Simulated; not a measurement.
# BiBaF6Cs2, r2SCAN: a self-consistent calculation at fixed positions

Program: an electronic-structure code (development build), plane waves with its own PAW datasets. The cell is a known structure type with other elements put in, then strained and with its atoms displaced. It was generated, and needn't be a real material.

## Input

Lengths are in Å, energies in eV and positions fractional. Keys for the starting density, mixing and convergence are left out.

```yaml
crystal:
  lattice:
    - [0.042169, 4.948784, 4.872631]
    - [4.863715, 0.067513, 4.847287]
    - [4.817304, 4.877029, 0.113924]
  atoms:
    - { symbol: Bi, position: [0.979861, 0.973697, 0.046931] }
    - { symbol: Ba, position: [0.504438, 0.472636, 0.521697] }
    - { symbol: F, position: [0.765545, 0.240357, 0.218097] }
    - { symbol: F, position: [0.249383, 0.804344, 0.192178] }
    - { symbol: F, position: [0.252825, 0.745568, 0.741594] }
    - { symbol: F, position: [0.789374, 0.2383, 0.749131] }
    - { symbol: F, position: [0.228363, 0.266364, 0.747117] }
    - { symbol: F, position: [0.795633, 0.761404, 0.231485] }
    - { symbol: Cs, position: [0.245606, 0.219034, 0.242472] }
    - { symbol: Cs, position: [0.741134, 0.759625, 0.765697] }
kpoints:
  mp_grid: { grid: [3, 3, 4], shift: [0.0, 0.5, 0.5] }
magnetization:
  spin_polarized: false
scf:
  occupations: { method: fermi_dirac }
  lower_state_search: "off"
hamiltonian:
  pseudopotentials: { kind: paw }
  xc: r2scan
basis:
  ecutwfc: 500
```

## Result

- Free energy: -34615.2193 eV per cell, -3461.5219 eV per atom (its zero depends on the PAW datasets)
- Energy extrapolated to zero smearing: -34615.1596 eV per cell
- Valence electrons: 85
- k-points at the start of the run: 18
- Spin: not polarised

Electrons near each atom are the smooth valence density's integral over a sphere (radii in Å: Bi 1.40, Ba 1.40, F 0.96, Cs 1.40). The spheres may overlap, only waves up to 11 Å⁻¹ are summed, and the values aren't ionic charges.

| Atom | Electrons |
|---|---|
| Bi 1 | 13.01 |
| Ba 2 | 7.45 |
| F 3 | 6.75 |
| F 4 | 6.75 |
| F 5 | 6.72 |
| F 6 | 6.72 |
| F 7 | 6.73 |
| F 8 | 6.82 |
| Cs 9 | 6.68 |
| Cs 10 | 6.68 |

Long-wave Fourier components of the smooth valence density, as its integral over the cell times exp(-iG·r), in electrons:

| h k l | d, Å | Re | Im |
|---|---|---|---|
| 1 1 1 | 5.667 | 6.57 | -0.53 |
| 1 0 0 | 5.601 | 9.70 | 1.15 |
| 0 1 0 | 5.563 | 9.24 | 0.47 |
| 0 0 1 | 5.492 | 9.30 | -1.71 |
| 1 0 1 | 4.878 | 19.5 | -3.02 |
| 0 1 1 | 4.819 | 19.5 | -3.46 |
| 1 1 0 | 4.801 | 18.8 | 1.41 |
| 2 1 1 | 3.472 | 10.4 | 6.69 |
| 1 2 1 | 3.433 | 8.60 | 1.14 |
| 1 -1 0 | 3.430 | 9.25 | -0.19 |
| 1 1 2 | 3.426 | 8.96 | -7.05 |
| 0 1 -1 | 3.373 | 8.92 | 10.0 |
| 1 0 -1 | 3.370 | 7.85 | 4.60 |
| 2 1 2 | 2.961 | 5.61 | -0.82 |

This state isn't known to be the ground state.
